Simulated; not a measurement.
# Se2Pb2O6, a composed functional: a self-consistent calculation at fixed positions

Program: an electronic-structure code (development build), plane waves with its own PAW datasets. The cell is a known structure type with other elements put in, then strained and with its atoms displaced. It was generated, and needn't be a real material.

## Input

Lengths are in Å, energies in eV and positions fractional. Keys for the starting density, mixing and convergence are left out.

```yaml
crystal:
  lattice:
    - [4.098791, -0.026963, -0.021151]
    - [-0.044497, 6.800276, 0.133967]
    - [-0.751807, 0.131386, 6.57921]
  atoms:
    - { symbol: Se, position: [0.569256, 0.246534, 0.325292] }
    - { symbol: Se, position: [0.439984, 0.756326, 0.672409] }
    - { symbol: Pb, position: [0.990788, 0.998619, 0.000328] }
    - { symbol: Pb, position: [0.004731, 0.50032, 0.997746] }
    - { symbol: O, position: [0.304107, 0.041485, 0.289618] }
    - { symbol: O, position: [0.708626, 0.540261, 0.712909] }
    - { symbol: O, position: [0.705999, 0.957712, 0.713435] }
    - { symbol: O, position: [0.288925, 0.459025, 0.287902] }
    - { symbol: O, position: [0.708507, 0.248093, 0.062659] }
    - { symbol: O, position: [0.295875, 0.752343, 0.942319] }
kpoints:
  mp_grid: { grid: [3, 2, 2], shift: [0, 0, 0] }
magnetization:
  spin_polarized: false
scf:
  occupations: { method: cold, width: 0.0729 }
hamiltonian:
  pseudopotentials: { kind: paw }
  xc: { preset: r2scan0, exx: 0.113 }
basis:
  ecutwfc: 500
```

## Result

The hybrid ran on the mesh above. Its free energy and density were then corrected to a 5×3×3 mesh, by adding the change that an r2SCAN run showed between the two meshes.

- Free energy: -38192.8511 eV per cell, -3819.2851 eV per atom (its zero depends on the PAW datasets)
- Valence electrons: 96
- k-points at the start of the run: 8
- Spin: not polarised

Electrons near each atom are the smooth valence density's integral over a sphere (radii in Å: Se 1.40, Pb 1.40, O 0.95). The spheres may overlap, only waves up to 11 Å⁻¹ are summed, and the values aren't ionic charges.

| Atom | Electrons |
|---|---|
| Se 1 | 15.68 |
| Se 2 | 15.65 |
| Pb 3 | 12.17 |
| Pb 4 | 12.24 |
| O 5 | 5.72 |
| O 6 | 5.67 |
| O 7 | 5.75 |
| O 8 | 5.67 |
| O 9 | 5.77 |
| O 10 | 5.75 |

Long-wave Fourier components of the smooth valence density, as its integral over the cell times exp(-iG·r), in electrons:

| h k l | d, Å | Re | Im |
|---|---|---|---|
| 0 1 0 | 6.796 | 0.98 | 0.12 |
| 0 0 1 | 6.572 | 15.6 | -0.10 |
| 0 1 1 | 4.819 | -33.0 | 0.06 |
| 0 1 -1 | 4.635 | 32.1 | 0.04 |
| 1 0 0 | 4.070 | -12.3 | 1.02 |
| 1 0 -1 | 3.659 | 33.3 | -0.06 |
| 1 -1 0 | 3.505 | -15.1 | 1.05 |
| 1 1 0 | 3.478 | 12.7 | 0.54 |
| 0 2 0 | 3.398 | 1.14 | 0.70 |
| 1 0 1 | 3.290 | 18.0 | 0.21 |
| 0 0 2 | 3.286 | -6.18 | 0.00 |
| 1 -1 -1 | 3.262 | 14.7 | -0.14 |
| 1 1 -1 | 3.183 | -14.6 | 1.64 |
| 0 2 1 | 3.067 | 11.6 | 0.33 |

This state isn't known to be the ground state.
